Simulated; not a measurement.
# Mg4In8S15, a composed functional: a self-consistent calculation at fixed positions

Program: an electronic-structure code (development build), plane waves with its own PAW datasets. The cell is a crystal's, with a point defect. It was generated, and needn't be a real material.

## Input

Lengths are in Å, energies in eV and positions fractional. Keys for the starting density, mixing and convergence are left out.

```yaml
crystal:
  lattice:
    - [-10.937889, 5.162032, 5.042207]
    - [5.455119, -0.051451, 5.066008]
    - [5.448818, 5.16693, -0.04515]
  atoms:
    - { symbol: Mg, position: [0.007847, 0.987938, 0.039028] }
    - { symbol: Mg, position: [0.495925, 0.49457, 0.516444] }
    - { symbol: Mg, position: [0.135661, 0.384642, 0.372773] }
    - { symbol: Mg, position: [0.609166, 0.861511, 0.852939] }
    - { symbol: In, position: [0.306234, 0.932183, 0.940643] }
    - { symbol: In, position: [0.814535, 0.452088, 0.443766] }
    - { symbol: In, position: [0.057026, 0.679173, 0.68314] }
    - { symbol: In, position: [0.563544, 0.193127, 0.181017] }
    - { symbol: In, position: [0.309094, 0.934377, 0.438881] }
    - { symbol: In, position: [0.809083, 0.443139, 0.923561] }
    - { symbol: In, position: [0.313697, 0.428398, 0.928691] }
    - { symbol: In, position: [0.816039, 0.935763, 0.43383] }
    - { symbol: S, position: [0.680995, 0.07979, 0.076903] }
    - { symbol: S, position: [0.197657, 0.059557, 0.070127] }
    - { symbol: S, position: [0.704531, 0.562354, 0.554403] }
    - { symbol: S, position: [0.185379, 0.581233, 0.021253] }
    - { symbol: S, position: [0.697132, 0.080434, 0.54309] }
    - { symbol: S, position: [0.431593, 0.835036, 0.298418] }
    - { symbol: S, position: [0.933605, 0.31575, 0.802341] }
    - { symbol: S, position: [0.415454, 0.82058, 0.788344] }
    - { symbol: S, position: [0.911096, 0.297175, 0.320852] }
    - { symbol: S, position: [0.446056, 0.305483, 0.305686] }
    - { symbol: S, position: [0.92921, 0.789189, 0.797481] }
    - { symbol: S, position: [0.196466, 0.046472, 0.592564] }
    - { symbol: S, position: [0.692904, 0.533517, 0.084679] }
    - { symbol: S, position: [0.432205, 0.283342, 0.858225] }
    - { symbol: S, position: [0.931835, 0.802571, 0.32713] }
kpoints:
  mp_grid: { grid: [2, 3, 3], shift: [0.5, 0.5, 0.5] }
magnetization:
  spin_polarized: false
scf:
  occupations: { method: methfessel_paxton, width: 0.2146 }
  lower_state_search: "off"
hamiltonian:
  pseudopotentials: { kind: paw }
  xc: { exchange: r2scan, correlation: pbe }
total_charge: -2
basis:
  ecutwfc: 500
```

## Result

- Free energy: -66191.4060 eV per cell, -2451.5336 eV per atom (its zero depends on the PAW datasets)
- Energy extrapolated to zero smearing: -66191.4014 eV per cell
- Valence electrons: 236
- k-points at the start of the run: 9
- Spin: not polarised

Electrons near each atom are the smooth valence density's integral over a sphere (radii in Å: Mg 1.40, In 1.40, S 1.32). The spheres may overlap, only waves up to 11 Å⁻¹ are summed, and the values aren't ionic charges.

| Atom | Electrons |
|---|---|
| Mg 1 | 9.25 |
| Mg 2 | 9.02 |
| Mg 3 | 8.85 |
| Mg 4 | 9.03 |
| In 5 | 11.73 |
| In 6 | 11.76 |
| In 7 | 11.61 |
| In 8 | 11.75 |
| In 9 | 11.55 |
| In 10 | 11.60 |
| In 11 | 11.55 |
| In 12 | 11.67 |
| S 13 | 5.55 |
| S 14 | 5.61 |
| S 15 | 5.64 |
| S 16 | 5.60 |
| S 17 | 5.56 |
| S 18 | 5.56 |
| S 19 | 5.56 |
| S 20 | 5.62 |
| S 21 | 5.57 |
| S 22 | 5.52 |
| S 23 | 5.59 |
| S 24 | 5.58 |
| S 25 | 5.60 |
| S 26 | 5.68 |
| S 27 | 5.69 |

Long-wave Fourier components of the smooth valence density, as its integral over the cell times exp(-iG·r), in electrons:

| h k l | d, Å | Re | Im |
|---|---|---|---|
| 1 0 0 | 12.036 | -2.35 | 4.23 |
| 1 -1 -1 | 6.484 | -3.02 | 1.16 |
| 0 0 1 | 6.283 | 2.60 | -0.95 |
| 0 1 0 | 6.191 | 3.29 | -0.97 |
| 1 -1 0 | 6.075 | -14.5 | -26.1 |
| 1 0 -1 | 6.066 | -15.7 | -20.6 |
| 2 0 0 | 6.018 | -14.8 | 21.1 |
| 0 1 1 | 5.993 | -18.4 | -18.6 |
| 2 -1 -1 | 5.460 | -3.34 | 7.77 |
| 1 0 1 | 5.178 | -0.45 | -8.85 |
| 1 1 0 | 5.071 | -0.04 | -4.12 |
| 2 -1 0 | 4.885 | 1.06 | -4.76 |
| 2 0 -1 | 4.832 | 1.76 | -6.56 |
| 1 1 1 | 4.678 | 6.20 | -1.00 |

This state isn't known to be the ground state.
